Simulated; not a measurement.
# Zn8Ti4, revPBE: a self-consistent calculation at fixed positions

Program: an electronic-structure code (development build), plane waves with its own PAW datasets. The cell matches entry 1527930 of the Crystallography Open Database, at 0.974 times its volume per atom.

## Input

Lengths are in Å, energies in eV and positions fractional. Keys for the starting density, mixing and convergence are left out.

```yaml
crystal:
  lattice:
    - [5.01913586, 0.0, 0.0]
    - [-2.50956793, 4.34669654, 0.0]
    - [0.0, 0.0, 8.1372641]
  atoms:
    - { symbol: Zn, position: [0.0, 0.0, 0.0] }
    - { symbol: Zn, position: [0.0, 0.0, 0.5] }
    - { symbol: Zn, position: [0.833, 0.666, 0.25] }
    - { symbol: Zn, position: [0.167, 0.833, 0.75] }
    - { symbol: Zn, position: [0.334, 0.167, 0.25] }
    - { symbol: Zn, position: [0.167, 0.334, 0.75] }
    - { symbol: Zn, position: [0.833, 0.167, 0.25] }
    - { symbol: Zn, position: [0.666, 0.833, 0.75] }
    - { symbol: Ti, position: [0.3333, 0.6667, 0.063] }
    - { symbol: Ti, position: [0.6666, 0.3333, 0.563] }
    - { symbol: Ti, position: [0.3333, 0.6667, 0.437] }
    - { symbol: Ti, position: [0.6667, 0.3334, 0.937] }
kpoints:
  mp_grid: { grid: [4, 4, 3], shift: [0.0, 0.0, 0.0] }
magnetization:
  spin_polarized: false
scf:
  occupations: { method: methfessel_paxton, width: 0.1779 }
  lower_state_search: "off"
hamiltonian:
  pseudopotentials: { kind: paw }
  xc: revpbe
basis:
  ecutwfc: 420
```

## Result

- Free energy: -36595.8226 eV per cell, -3049.6519 eV per atom (its zero depends on the PAW datasets)
- Energy extrapolated to zero smearing: -36595.8201 eV per cell
- Valence electrons: 144
- k-points at the start of the run: 17
- Spin: not polarised

Electrons near each atom are the smooth valence density's integral over a sphere (radii in Å: Zn 1.40, Ti 1.40). The spheres may overlap, only waves up to 11 Å⁻¹ are summed, and the values aren't ionic charges.

| Atom | Electrons |
|---|---|
| Zn 1 | 11.70 |
| Zn 2 | 11.70 |
| Zn 3 | 11.69 |
| Zn 4 | 11.69 |
| Zn 5 | 11.69 |
| Zn 6 | 11.69 |
| Zn 7 | 11.69 |
| Zn 8 | 11.69 |
| Ti 9 | 10.62 |
| Ti 10 | 10.62 |
| Ti 11 | 10.62 |
| Ti 12 | 10.62 |

Long-wave Fourier components of the smooth valence density, as its integral over the cell times exp(-iG·r), in electrons:

| h k l | d, Å | Re | Im |
|---|---|---|---|
| 1 -1 0 | 4.347 | 11.3 | -0.01 |
| 1 0 0 | 4.347 | 11.3 | 0.00 |
| 0 1 0 | 4.347 | 11.3 | 0.00 |
| 0 0 2 | 4.069 | -13.9 | 0.00 |
| 1 -1 1 | 3.834 | -5.01 | 0.00 |
| 1 -1 -1 | 3.834 | 5.01 | 0.00 |
| 1 0 1 | 3.834 | 5.01 | 0.00 |
| 1 0 -1 | 3.834 | -5.00 | 0.00 |
| 0 1 1 | 3.834 | -5.01 | 0.00 |
| 0 1 -1 | 3.834 | 5.00 | 0.00 |
| 1 -1 2 | 2.970 | -1.53 | 0.00 |
| 1 -1 -2 | 2.970 | -1.53 | 0.00 |
| 0 1 2 | 2.970 | -1.52 | 0.00 |
| 0 1 -2 | 2.970 | -1.52 | 0.00 |

This state isn't known to be the ground state.
